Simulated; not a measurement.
# Cu4Sc4O8, PBE +U: a self-consistent calculation at fixed positions

Program: an electronic-structure code (development build), plane waves with its own PAW datasets. The cell matches entry 4000162 of the Crystallography Open Database, at 0.977 times its volume per atom.

## Input

Lengths are in Å, energies in eV and positions fractional. Keys for the starting density, mixing and convergence are left out.

```yaml
crystal:
  lattice:
    - [3.19292923, 0.0, 11.31544274]
    - [-1.59646461, 2.76515489, 0.0]
    - [3.19292923, 0.0, -11.31544274]
  atoms:
    - { symbol: Cu, position: [0.29165, 0.6667, 0.04165] }
    - { symbol: Cu, position: [0.79165, 0.6667, 0.54165] }
    - { symbol: Cu, position: [0.2083, 0.3333, 0.4583] }
    - { symbol: Cu, position: [0.7083, 0.3333, 0.9583] }
    - { symbol: Sc, position: [0.0, 0.0, 0.0] }
    - { symbol: Sc, position: [0.5, 0.0, 0.5] }
    - { symbol: Sc, position: [0.25, 0.0, 0.75] }
    - { symbol: Sc, position: [0.75, 0.0, 0.25] }
    - { symbol: O, position: [0.211415, 0.6667, 0.121885] }
    - { symbol: O, position: [0.711415, 0.6667, 0.621885] }
    - { symbol: O, position: [0.128065, 0.3333, 0.538535] }
    - { symbol: O, position: [0.628065, 0.3333, 0.038535] }
    - { symbol: O, position: [0.371885, 0.6667, 0.961415] }
    - { symbol: O, position: [0.871885, 0.6667, 0.461415] }
    - { symbol: O, position: [0.288585, 0.3334, 0.378115] }
    - { symbol: O, position: [0.788585, 0.3334, 0.878115] }
kpoints:
  mp_grid: { grid: [4, 6, 4], shift: [0.0, 0.5, 0.0] }
magnetization:
  spin_polarized: false
scf:
  occupations: { method: cold, width: 0.0166 }
hamiltonian:
  pseudopotentials: { kind: paw }
  xc: pbe
  hubbard:
    projectors: all-electron-ortho-atomic
    sites: [{ species: Cu, l: d, u: 5.93, j: 0.6 }]
basis:
  ecutwfc: 420
```

## Result

- Free energy: -39598.5003 eV per cell, -2474.9063 eV per atom (its zero depends on the PAW datasets)
- Energy extrapolated to zero smearing: -39598.5003 eV per cell
- Valence electrons: 168
- k-points at the start of the run: 48
- Spin: not polarised

Electrons near each atom are the smooth valence density's integral over a sphere (radii in Å: Cu 1.40, Sc 1.40, O 0.95). The spheres may overlap, only waves up to 11 Å⁻¹ are summed, and the values aren't ionic charges.

| Atom | Electrons |
|---|---|
| Cu 1 | 19.13 |
| Cu 2 | 19.13 |
| Cu 3 | 19.13 |
| Cu 4 | 19.13 |
| Sc 5 | 10.06 |
| Sc 6 | 10.06 |
| Sc 7 | 10.06 |
| Sc 8 | 10.06 |
| O 9 | 5.79 |
| O 10 | 5.79 |
| O 11 | 5.79 |
| O 12 | 5.79 |
| O 13 | 5.79 |
| O 14 | 5.79 |
| O 15 | 5.79 |
| O 16 | 5.79 |

Eigenvalues of the Hubbard occupation matrices (for one spin):

- Cu 1 3d: 0.89 1.00 1.00 1.00 1.00
- Cu 2 3d: 0.89 1.00 1.00 1.00 1.00
- Cu 3 3d: 0.89 1.00 1.00 1.00 1.00
- Cu 4 3d: 0.89 1.00 1.00 1.00 1.00

Long-wave Fourier components of the smooth valence density, as its integral over the cell times exp(-iG·r), in electrons:

| h k l | d, Å | Re | Im |
|---|---|---|---|
| 2 0 -2 | 5.658 | -14.3 | 0.00 |
| 4 0 -4 | 2.829 | 59.3 | 0.00 |
| 1 0 1 | 2.765 | -21.7 | -0.01 |
| 1 -1 1 | 2.765 | -21.7 | -0.01 |
| 0 1 0 | 2.765 | -21.7 | 0.00 |
| 0 0 2 | 2.686 | 63.2 | 0.02 |
| 2 0 0 | 2.686 | -63.2 | -0.02 |
| 0 1 -2 | 2.686 | -63.2 | 0.02 |
| 2 -1 0 | 2.686 | 63.2 | 0.02 |
| 1 1 -1 | 2.686 | 63.2 | 0.00 |
| 1 -1 -1 | 2.686 | -63.2 | 0.00 |
| 1 0 -3 | 2.484 | 40.9 | 0.00 |
| 3 0 -1 | 2.484 | 40.9 | 0.01 |
| 1 1 -3 | 2.484 | 40.9 | -0.01 |

This state isn't known to be the ground state.
